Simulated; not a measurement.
# ErB5, r2SCAN: a self-consistent calculation at fixed positions

Program: an electronic-structure code (development build), plane waves with its own PAW datasets. The cell is a known structure type with other elements put in, at an estimated volume. It was generated, and needn't be a real material.

## Input

Lengths are in Å, energies in eV and positions fractional. Keys for the starting density, mixing and convergence are left out.

```yaml
crystal:
  lattice:
    - [2.168398, 3.755772, 0.0]
    - [-2.168398, 3.755772, 0.0]
    - [0.0, 0.0, 3.563831]
  atoms:
    - { symbol: Er, position: [0.0, 0.0, 0.0] }
    - { symbol: B, position: [0.5, 0.5, 0.5] }
    - { symbol: B, position: [0.5, 0.0, 0.5] }
    - { symbol: B, position: [0.0, 0.5, 0.5] }
    - { symbol: B, position: [0.3333, 0.3334, 0.0] }
    - { symbol: B, position: [0.6666, 0.6667, 0.0] }
kpoints:
  mp_grid: { grid: [5, 5, 5], shift: [0.0, 0.0, 0.0] }
magnetization:
  spin_polarized: false
scf:
  occupations: { method: fermi_dirac, width: 0.0851 }
  lower_state_search: "off"
hamiltonian:
  pseudopotentials: { kind: paw }
  xc: r2scan
basis:
  ecutwfc: 500
```

## Result

- Free energy: -12874.5896 eV per cell, -2145.7649 eV per atom (its zero depends on the PAW datasets)
- Energy extrapolated to zero smearing: -12874.4922 eV per cell
- Valence electrons: 37
- k-points at the start of the run: 27
- Spin: not polarised

Electrons near each atom are the smooth valence density's integral over a sphere (radii in Å: Er 1.40, B 1.15). The spheres may overlap, only waves up to 11 Å⁻¹ are summed, and the values aren't ionic charges.

| Atom | Electrons |
|---|---|
| Er 1 | 20.42 |
| B 2 | 2.65 |
| B 3 | 2.65 |
| B 4 | 2.65 |
| B 5 | 2.68 |
| B 6 | 2.68 |

Long-wave Fourier components of the smooth valence density, as its integral over the cell times exp(-iG·r), in electrons:

| h k l | d, Å | Re | Im |
|---|---|---|---|
| 0 1 0 | 3.756 | 13.1 | 0.00 |
| 1 0 0 | 3.756 | 13.1 | 0.00 |
| 1 1 0 | 3.756 | 13.1 | 0.00 |
| 0 0 1 | 3.564 | 14.5 | 0.00 |
| 0 1 1 | 2.585 | 13.0 | 0.00 |
| 0 1 -1 | 2.585 | 13.0 | 0.00 |
| 1 0 1 | 2.585 | 13.0 | 0.00 |
| 1 0 -1 | 2.585 | 13.0 | 0.00 |
| 1 1 1 | 2.585 | 13.0 | 0.00 |
| 1 1 -1 | 2.585 | 13.0 | 0.00 |
| 1 -1 0 | 2.168 | 11.6 | 0.00 |
| 1 2 0 | 2.168 | 11.6 | 0.00 |
| 2 1 0 | 2.168 | 11.6 | 0.00 |
| 0 2 0 | 1.878 | 9.94 | 0.00 |

This state isn't known to be the ground state.
